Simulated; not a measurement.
# S4Li2Nb2, r2SCAN with spin-orbit coupling: a self-consistent calculation at fixed positions

Program: an electronic-structure code (development build), plane waves with its own PAW datasets. The cell is a known structure type with other elements put in, at an estimated volume. It was generated, and needn't be a real material.

## Input

Lengths are in Å, energies in eV and positions fractional. Keys for the starting density, mixing and convergence are left out.

```yaml
crystal:
  lattice:
    - [1.530212, 2.650401, 0.0]
    - [-1.530212, 2.650401, 0.0]
    - [0.0, 0.0, 14.840084]
  atoms:
    - { symbol: S, position: [0.3333, 0.3334, 0.153] }
    - { symbol: S, position: [0.6666, 0.6667, 0.653] }
    - { symbol: S, position: [0.3333, 0.3334, 0.347] }
    - { symbol: S, position: [0.6667, 0.6667, 0.847] }
    - { symbol: Li, position: [0.0, 0.0, 0.0] }
    - { symbol: Li, position: [0.0, 0.0, 0.5] }
    - { symbol: Nb, position: [0.0, 0.0, 0.25], spin: 1, spin_axis: [0.0, 0.0, 1.0] }
    - { symbol: Nb, position: [0.0, 0.0, 0.75], spin: 1, spin_axis: [0.0, 0.0, 1.0] }
kpoints:
  mp_grid: { grid: [7, 7, 2], shift: [0.0, 0.0, 0.5] }
magnetization:
  noncollinear: true
  spin_orbit: true
scf:
  occupations: { method: cold, width: 0.1232 }
hamiltonian:
  pseudopotentials: { kind: paw_fr }
  xc: r2scan
basis:
  ecutwfc: 500
```

## Result

- Free energy: -13155.5744 eV per cell, -1644.4468 eV per atom (its zero depends on the PAW datasets)
- Energy extrapolated to zero smearing: -13155.5744 eV per cell
- Valence electrons: 56
- k-points at the start of the run: 56
- Spin: spinor wavefunctions, with every site's spin moment under 0.01 μB

Electrons near each atom are the smooth valence density's integral over a sphere (radii in Å: S 1.32, Li 1.40, Nb 1.40). The spheres may overlap, only waves up to 11 Å⁻¹ are summed, and the values aren't ionic charges.

| Atom | Electrons |
|---|---|
| S 1 | 5.92 |
| S 2 | 5.92 |
| S 3 | 5.92 |
| S 4 | 5.92 |
| Li 5 | 2.43 |
| Li 6 | 2.43 |
| Nb 7 | 12.45 |
| Nb 8 | 12.45 |

Long-wave Fourier components of the smooth valence density, as its integral over the cell times exp(-iG·r), in electrons:

| h k l | d, Å | Re | Im |
|---|---|---|---|
| 0 0 2 | 7.420 | -25.2 | 0.00 |
| 0 0 4 | 3.710 | 9.78 | 0.00 |
| 0 1 0 | 2.650 | 11.0 | 0.00 |
| 1 1 0 | 2.650 | 11.0 | 0.00 |
| 1 0 0 | 2.650 | 11.0 | 0.00 |
| 0 1 1 | 2.609 | -5.76 | 0.00 |
| 0 1 -1 | 2.609 | 5.76 | 0.00 |
| 1 0 1 | 2.609 | -5.76 | 0.00 |
| 1 0 -1 | 2.609 | 5.76 | 0.00 |
| 1 1 1 | 2.609 | 5.76 | 0.00 |
| 1 1 -1 | 2.609 | -5.76 | 0.00 |
| 0 1 2 | 2.496 | -6.29 | 0.00 |
| 0 1 -2 | 2.496 | -6.29 | 0.00 |
| 1 1 2 | 2.496 | -6.30 | 0.00 |

This state isn't known to be the ground state.
